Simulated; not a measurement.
# MgZnAu2, a composed functional: a self-consistent calculation at fixed positions

Program: an electronic-structure code (development build), plane waves with its own PAW datasets. The cell is a known structure type with other elements put in, then strained and with its atoms displaced. It was generated, and needn't be a real material.

## Input

Lengths are in Å, energies in eV and positions fractional. Keys for the starting density, mixing and convergence are left out.

```yaml
crystal:
  lattice:
    - [-0.022632, 3.154933, 3.139186]
    - [3.147744, 0.008473, 3.108081]
    - [3.160618, 3.136701, -0.0044]
  atoms:
    - { symbol: Mg, position: [0.023087, 0.025678, 0.953863] }
    - { symbol: Zn, position: [0.538212, 0.474759, 0.497307] }
    - { symbol: Au, position: [0.238907, 0.234775, 0.215198] }
    - { symbol: Au, position: [0.76863, 0.738718, 0.736827] }
kpoints:
  mp_grid: { grid: [5, 5, 5], shift: [0.0, 0.0, 0.0] }
magnetization:
  spin_polarized: false
scf:
  occupations: { method: tetrahedron }
  lower_state_search: "off"
hamiltonian:
  pseudopotentials: { kind: paw }
  xc: { exchange: r2scan, correlation: pbe }
basis:
  ecutwfc: 500
```

## Result

- Free energy: -31576.1959 eV per cell, -7894.0490 eV per atom (its zero depends on the PAW datasets)
- Valence electrons: 60
- k-points at the start of the run: 63
- Spin: not polarised

Electrons near each atom are the smooth valence density's integral over a sphere (radii in Å: Mg 1.40, Zn 1.40, Au 1.40). The spheres may overlap, only waves up to 11 Å⁻¹ are summed, and the values aren't ionic charges.

| Atom | Electrons |
|---|---|
| Mg 1 | 9.34 |
| Zn 2 | 11.46 |
| Au 3 | 18.05 |
| Au 4 | 18.02 |

Long-wave Fourier components of the smooth valence density, as its integral over the cell times exp(-iG·r), in electrons:

| h k l | d, Å | Re | Im |
|---|---|---|---|
| 1 0 0 | 3.658 | 1.15 | 1.04 |
| 0 0 1 | 3.630 | -0.07 | 2.33 |
| 1 1 1 | 3.623 | -6.14 | -0.52 |
| 0 1 0 | 3.610 | -1.23 | -2.69 |
| 0 1 1 | 3.165 | -8.07 | -3.26 |
| 1 0 1 | 3.142 | -8.31 | -3.96 |
| 1 1 0 | 3.126 | -8.66 | -4.39 |
| 1 0 -1 | 2.237 | 28.8 | -7.26 |
| 1 -1 0 | 2.233 | 29.1 | -4.38 |
| 1 1 2 | 2.226 | 27.9 | 7.02 |
| 2 1 1 | 2.225 | 28.4 | -0.08 |
| 1 2 1 | 2.212 | 28.3 | 4.27 |
| 0 1 -1 | 2.206 | 28.7 | -2.78 |
| 1 -1 -1 | 1.914 | -0.40 | 1.03 |

This state isn't known to be the ground state.
